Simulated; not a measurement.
# Ni4CeCdLaH2, PBE: a self-consistent calculation at fixed positions

Program: an electronic-structure code (development build), plane waves with its own PAW datasets. The cell is a stack of two films. It was generated, and needn't be a real material.

## Input

Lengths are in Å, energies in eV and positions fractional. Keys for the starting density, mixing and convergence are left out.

```yaml
crystal:
  lattice:
    - [4.333584, -0.001161, -0.120789]
    - [2.165787, 3.860129, -0.029456]
    - [-0.23537, 0.069614, 8.313955]
  atoms:
    - { symbol: Ni, position: [0.083974, 0.928982, 0.494454] }
    - { symbol: Ni, position: [0.072591, 0.374568, 0.500866] }
    - { symbol: Ni, position: [0.93315, 0.237447, 0.178303] }
    - { symbol: Ni, position: [0.612798, 0.362425, 0.538296] }
    - { symbol: Ce, position: [0.631128, 0.8853, 0.258327] }
    - { symbol: Cd, position: [0.296276, 0.511383, 0.113169] }
    - { symbol: La, position: [0.378733, 0.354009, 0.79994] }
    - { symbol: H, position: [0.720489, 0.708399, 0.871123] }
    - { symbol: H, position: [0.081205, 0.045704, 0.714436] }
kpoints:
  mp_grid: { grid: [5, 5, 2], shift: [0.0, 0.0, 0.0] }
magnetization:
  spin_polarized: false
scf:
  occupations: { method: fermi_dirac }
  lower_state_search: "off"
hamiltonian:
  pseudopotentials: { kind: paw }
  xc: pbe
basis:
  ecutwfc: 420
```

## Result

- Free energy: -44467.3683 eV per cell, -4940.8187 eV per atom (its zero depends on the PAW datasets)
- Energy extrapolated to zero smearing: -44467.2532 eV per cell
- Valence electrons: 117
- k-points at the start of the run: 26
- Spin: not polarised

Electrons near each atom are the smooth valence density's integral over a sphere (radii in Å: Ni 1.38, Ce 1.40, Cd 1.40, La 1.40, H 0.66). The spheres may overlap, only waves up to 11 Å⁻¹ are summed, and the values aren't ionic charges.

| Atom | Electrons |
|---|---|
| Ni 1 | 18.39 |
| Ni 2 | 18.45 |
| Ni 3 | 17.89 |
| Ni 4 | 18.33 |
| Ce 5 | 9.67 |
| Cd 6 | 19.24 |
| La 7 | 8.36 |
| H 8 | 0.60 |
| H 9 | 0.62 |

Long-wave Fourier components of the smooth valence density, as its integral over the cell times exp(-iG·r), in electrons:

| h k l | d, Å | Re | Im |
|---|---|---|---|
| 0 0 1 | 8.303 | -26.7 | -24.1 |
| 0 0 2 | 4.152 | 24.4 | -29.3 |
| 0 1 0 | 3.860 | -19.2 | -29.3 |
| 1 1 0 | 3.776 | 21.0 | 2.67 |
| 1 0 0 | 3.775 | 16.5 | -11.7 |
| 0 1 1 | 3.523 | -8.04 | 7.45 |
| 1 0 -1 | 3.513 | -14.5 | 7.06 |
| 1 1 -1 | 3.491 | -1.69 | 11.6 |
| 0 1 -1 | 3.479 | -3.47 | 9.28 |
| 1 1 1 | 3.385 | -14.4 | 7.88 |
| 1 0 1 | 3.365 | -12.4 | -15.2 |
| 1 0 -2 | 2.876 | 14.2 | -8.19 |
| 1 1 -2 | 2.852 | 11.3 | 18.6 |
| 0 1 2 | 2.850 | -23.5 | 11.0 |

This state isn't known to be the ground state.
